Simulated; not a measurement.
# Sn3NiSr, r2SCAN: a self-consistent calculation at fixed positions

Program: an electronic-structure code (development build), plane waves with its own PAW datasets. The cell is strained, with displaced atoms. It was generated, and needn't be a real material.

## Input

Lengths are in Å, energies in eV and positions fractional. Keys for the starting density, mixing and convergence are left out.

```yaml
crystal:
  lattice:
    - [-0.01031, 4.801969, -0.052779]
    - [4.754034, -0.01031, -0.002739]
    - [2.375006, 2.456403, -5.520055]
  atoms:
    - { symbol: Sn, position: [0.765975, 0.245112, 0.489734] }
    - { symbol: Sn, position: [0.226693, 0.722208, 0.533346] }
    - { symbol: Sn, position: [0.414219, 0.423299, 0.162551] }
    - { symbol: Ni, position: [0.697757, 0.647695, 0.677071] }
    - { symbol: Sr, position: [0.952619, 0.988277, 0.999417] }
kpoints:
  mp_grid: { grid: [4, 4, 4], shift: [0.0, 0.0, 0.0] }
magnetization:
  spin_polarized: false
scf:
  occupations: { method: fermi_dirac }
  lower_state_search: "off"
hamiltonian:
  pseudopotentials: { kind: paw }
  xc: r2scan
basis:
  ecutwfc: 500
```

## Result

- Free energy: -27518.2226 eV per cell, -5503.6445 eV per atom (its zero depends on the PAW datasets)
- Energy extrapolated to zero smearing: -27518.2015 eV per cell
- Valence electrons: 70
- k-points at the start of the run: 36
- Spin: not polarised

Electrons near each atom are the smooth valence density's integral over a sphere (radii in Å: Sn 1.40, Ni 1.38, Sr 1.40). The spheres may overlap, only waves up to 11 Å⁻¹ are summed, and the values aren't ionic charges.

| Atom | Electrons |
|---|---|
| Sn 1 | 12.31 |
| Sn 2 | 12.34 |
| Sn 3 | 12.31 |
| Ni 4 | 17.79 |
| Sr 5 | 8.01 |

Long-wave Fourier components of the smooth valence density, as the integral over the cell of the density times exp(-iG·r), in electrons:

| h k l | d, Å | Re | Im |
|---|---|---|---|
| 0 0 1 | 5.491 | -16.7 | 6.55 |
| 1 0 1 | 4.435 | -14.0 | -4.28 |
| 0 1 1 | 4.365 | -11.1 | -8.15 |
| 1 0 0 | 4.364 | -5.35 | 11.5 |
| 0 1 0 | 4.361 | -13.8 | 8.03 |
| 1 -1 0 | 3.385 | 9.83 | -1.37 |
| 1 1 1 | 3.371 | 10.1 | -1.09 |
| 1 0 2 | 2.942 | 14.2 | 5.30 |
| 0 1 2 | 2.902 | 20.9 | 8.01 |
| 1 -1 1 | 2.901 | 22.4 | 5.40 |
| 0 1 -1 | 2.899 | 20.3 | -4.57 |
| 1 1 2 | 2.894 | 19.7 | 7.34 |
| 1 0 -1 | 2.881 | 13.3 | -8.77 |
| 1 -1 -1 | 2.863 | 13.9 | -1.80 |

This state isn't known to be the ground state. Spin polarisation was switched off, and a magnetic state may lie much lower.
